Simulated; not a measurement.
# Rh2Ho2Sb2SrSe, r2SCAN: a self-consistent calculation at fixed positions

Program: an electronic-structure code (development build), plane waves with its own PAW datasets. The cell is a stack of two films. It was generated, and needn't be a real material.

## Input

Lengths are in Å, energies in eV and positions fractional. Keys for the starting density, mixing and convergence are left out.

```yaml
crystal:
  lattice:
    - [4.442804, 0.003326, 0.000653]
    - [2.224282, 3.853613, 0.007641]
    - [0.001718, 0.022215, 11.694341]
  atoms:
    - { symbol: Rh, position: [0.996724, 0.149431, 0.151782] }
    - { symbol: Rh, position: [0.313671, 0.522116, 0.481732] }
    - { symbol: Ho, position: [0.299303, 0.466134, 0.230648] }
    - { symbol: Ho, position: [0.662784, 0.804419, 0.559809] }
    - { symbol: Sb, position: [0.612403, 0.834746, 0.072784] }
    - { symbol: Sb, position: [0.992868, 0.104249, 0.407384] }
    - { symbol: Sr, position: [0.102724, 0.892484, 0.733885] }
    - { symbol: Se, position: [0.790544, 0.555948, 0.880599] }
kpoints:
  mp_grid: { grid: [5, 5, 2], shift: [0.5, 0.5, 0.5] }
magnetization:
  spin_polarized: false
scf:
  occupations: { method: gaussian, width: 0.0272 }
  lower_state_search: standard
hamiltonian:
  pseudopotentials: { kind: paw }
  xc: r2scan
basis:
  ecutwfc: 500
```

## Result

- Free energy: -57522.0948 eV per cell, -7190.2619 eV per atom (its zero depends on the PAW datasets)
- Energy extrapolated to zero smearing: -57522.0824 eV per cell
- Valence electrons: 132
- k-points at the start of the run: 25
- Spin: not polarised

Electrons near each atom are the smooth valence density's integral over a sphere (radii in Å: Rh 1.40, Ho 1.40, Sb 1.40, Sr 1.40, Se 1.40). The spheres may overlap, only waves up to 11 Å⁻¹ are summed, and the values aren't ionic charges.

| Atom | Electrons |
|---|---|
| Rh 1 | 16.46 |
| Rh 2 | 16.60 |
| Ho 3 | 19.09 |
| Ho 4 | 19.20 |
| Sb 5 | 13.24 |
| Sb 6 | 13.35 |
| Sr 7 | 8.10 |
| Se 8 | 15.10 |

Long-wave Fourier components of the smooth valence density, as its integral over the cell times exp(-iG·r), in electrons:

| h k l | d, Å | Re | Im |
|---|---|---|---|
| 0 0 1 | 11.694 | -11.9 | -22.4 |
| 0 0 2 | 5.847 | 11.6 | -13.2 |
| 0 0 3 | 3.898 | -39.3 | 4.34 |
| 0 1 0 | 3.852 | -8.61 | 13.5 |
| 1 1 0 | 3.851 | -1.90 | -6.38 |
| 1 0 0 | 3.846 | 5.32 | 2.71 |
| 0 1 1 | 3.663 | -23.5 | -3.69 |
| 1 1 1 | 3.660 | 1.93 | -30.3 |
| 1 1 -1 | 3.656 | -20.6 | -3.68 |
| 1 0 -1 | 3.655 | 26.8 | 15.7 |
| 0 1 -1 | 3.654 | 21.3 | -7.31 |
| 1 0 1 | 3.652 | -16.7 | 8.65 |
| 0 1 2 | 3.222 | 12.8 | -0.08 |
| 1 1 2 | 3.219 | -13.1 | 2.52 |

This state isn't known to be the ground state.
